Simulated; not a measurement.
# MnF3K, a composed functional: a self-consistent calculation at fixed positions

Program: an electronic-structure code (development build), plane waves with its own PAW datasets. The cell matches entry 4030699 of the Crystallography Open Database, at 1.045 times its volume per atom.

## Input

Lengths are in Å, energies in eV and positions fractional. Keys for the starting density, mixing and convergence are left out.

```yaml
crystal:
  lattice:
    - [4.245966, 0.0, 0.0]
    - [0.0, 4.245966, 0.0]
    - [0.0, 0.0, 4.245966]
  atoms:
    - { symbol: Mn, position: [0.5, 0.5, 0.5], spin: 4.5 }
    - { symbol: F, position: [0.0, 0.5, 0.5] }
    - { symbol: F, position: [0.5, 0.0, 0.5] }
    - { symbol: F, position: [0.5, 0.5, 0.0] }
    - { symbol: K, position: [0.0, 0.0, 0.0] }
kpoints:
  mp_grid: { grid: [3, 3, 3], shift: [0, 0, 0] }
magnetization:
  spin_polarized: true
scf:
  occupations: { method: fermi_dirac }
hamiltonian:
  pseudopotentials: { kind: paw }
  xc: { preset: r2scan0, exx: 0.387 }
basis:
  ecutwfc: 500
```

## Result

The hybrid ran on the mesh above. Its free energy and density were then corrected to a 4×4×4 mesh, by adding the change that an r2SCAN run showed between the two meshes.

- Free energy: -7878.9884 eV per cell, -1575.7977 eV per atom (its zero depends on the PAW datasets)
- Valence electrons: 45
- k-points at the start of the run: 4
- Spin: collinear
- Total spin moment of the cell: about 5.0 μB

Electrons near each atom are the smooth valence density's integral over a sphere (radii in Å: Mn 1.40, F 0.96, K 1.40). The spheres may overlap, only waves up to 11 Å⁻¹ are summed, and the values aren't ionic charges. The spin moments are the program's own, from other spheres that don't overlap.

| Atom | Electrons | Spin moment, μB |
|---|---|---|
| Mn 1 | 14.03 | 4.35 |
| F 2 | 6.78 | 0.05 |
| F 3 | 6.78 | 0.05 |
| F 4 | 6.78 | 0.05 |
| K 5 | 7.79 | 0.00 |

Long-wave Fourier components of the smooth valence density, as its integral over the cell times exp(-iG·r), in electrons:

| h k l | d, Å | Re | Im |
|---|---|---|---|
| 0 0 1 | 4.246 | -11.9 | 0.00 |
| 0 1 0 | 4.246 | -11.9 | 0.00 |
| 1 0 0 | 4.246 | -11.9 | 0.00 |
| 0 1 1 | 3.002 | 9.79 | 0.00 |
| 0 1 -1 | 3.002 | 9.79 | 0.00 |
| 1 0 1 | 3.002 | 9.79 | 0.00 |
| 1 0 -1 | 3.002 | 9.79 | 0.00 |
| 1 1 0 | 3.002 | 9.79 | 0.00 |
| 1 -1 0 | 3.002 | 9.79 | 0.00 |
| 1 1 1 | 2.451 | 9.60 | 0.00 |
| 1 1 -1 | 2.451 | 9.60 | 0.00 |
| 1 -1 1 | 2.451 | 9.60 | 0.00 |
| 1 -1 -1 | 2.451 | 9.60 | 0.00 |
| 0 0 2 | 2.123 | 24.3 | 0.00 |

This state isn't known to be the ground state.
